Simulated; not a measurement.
# S8Mg2Sc4Se, a composed functional: a self-consistent calculation at fixed positions

Program: an electronic-structure code (development build), plane waves with its own PAW datasets. The cell is a crystal's, with a point defect. It was generated, and needn't be a real material.

## Input

Lengths are in Å, energies in eV and positions fractional. Keys for the starting density, mixing and convergence are left out.

```yaml
crystal:
  lattice:
    - [0.06669, 5.519003, 5.530292]
    - [5.527261, 0.086786, 5.510196]
    - [5.418754, 5.390399, 0.195294]
  atoms:
    - { symbol: S, position: [0.35827, 0.374315, 0.403176] }
    - { symbol: S, position: [0.39033, 0.87568, 0.8642] }
    - { symbol: S, position: [0.415543, 0.355197, 0.843591] }
    - { symbol: S, position: [0.851738, 0.422116, 0.880125] }
    - { symbol: S, position: [0.830912, 0.353062, 0.391177] }
    - { symbol: S, position: [0.887651, 0.880425, 0.849399] }
    - { symbol: S, position: [0.412985, 0.859105, 0.359792] }
    - { symbol: S, position: [0.863046, 0.868075, 0.421861] }
    - { symbol: Mg, position: [0.023947, 0.98187, 0.98664] }
    - { symbol: Mg, position: [0.259994, 0.264737, 0.211611] }
    - { symbol: Sc, position: [0.618066, 0.588808, 0.626213] }
    - { symbol: Sc, position: [0.11113, 0.638991, 0.614873] }
    - { symbol: Sc, position: [0.609243, 0.63454, 0.149683] }
    - { symbol: Sc, position: [0.586313, 0.113128, 0.67649] }
    - { symbol: Se, position: [0.002766, 0.310683, 0.091784] }
kpoints:
  mp_grid: { grid: [3, 3, 3], shift: [0.0, 0.0, 0.5] }
magnetization:
  spin_polarized: false
scf:
  occupations: { method: fermi_dirac }
  lower_state_search: "off"
hamiltonian:
  pseudopotentials: { kind: paw }
  xc: { exchange: b88, correlation: none }
basis:
  ecutwfc: 420
```

## Result

- Free energy: -24853.4700 eV per cell, -1656.8980 eV per atom (its zero depends on the PAW datasets)
- Energy extrapolated to zero smearing: -24853.4197 eV per cell
- Valence electrons: 128
- k-points at the start of the run: 14
- Spin: not polarised

Electrons near each atom are the smooth valence density's integral over a sphere (radii in Å: S 1.32, Mg 1.40, Sc 1.40, Se 1.40). The spheres may overlap, only waves up to 11 Å⁻¹ are summed, and the values aren't ionic charges.

| Atom | Electrons |
|---|---|
| S 1 | 5.38 |
| S 2 | 5.49 |
| S 3 | 5.67 |
| S 4 | 5.72 |
| S 5 | 5.73 |
| S 6 | 5.42 |
| S 7 | 5.46 |
| S 8 | 5.41 |
| Mg 9 | 9.00 |
| Mg 10 | 9.17 |
| Sc 11 | 9.57 |
| Sc 12 | 9.55 |
| Sc 13 | 9.64 |
| Sc 14 | 9.76 |
| Se 15 | 15.76 |

Long-wave Fourier components of the smooth valence density, as its integral over the cell times exp(-iG·r), in electrons:

| h k l | d, Å | Re | Im |
|---|---|---|---|
| 1 1 1 | 6.397 | -22.2 | -13.2 |
| 1 0 0 | 6.294 | 4.49 | 3.78 |
| 0 1 0 | 6.261 | -10.4 | -7.43 |
| 0 0 1 | 6.097 | 7.79 | 0.97 |
| 0 1 1 | 5.437 | -6.15 | -7.20 |
| 1 1 0 | 5.417 | -5.23 | -11.4 |
| 1 0 1 | 5.408 | 9.84 | -9.89 |
| 2 1 1 | 3.906 | 5.65 | -13.2 |
| 1 2 1 | 3.902 | 13.6 | 11.2 |
| 1 -1 0 | 3.851 | 11.3 | 5.33 |
| 1 1 2 | 3.818 | 2.88 | 3.14 |
| 1 0 -1 | 3.777 | 24.8 | 3.77 |
| 0 1 -1 | 3.753 | 17.7 | -16.7 |
| 2 2 1 | 3.331 | 15.1 | 1.84 |

This state isn't known to be the ground state.
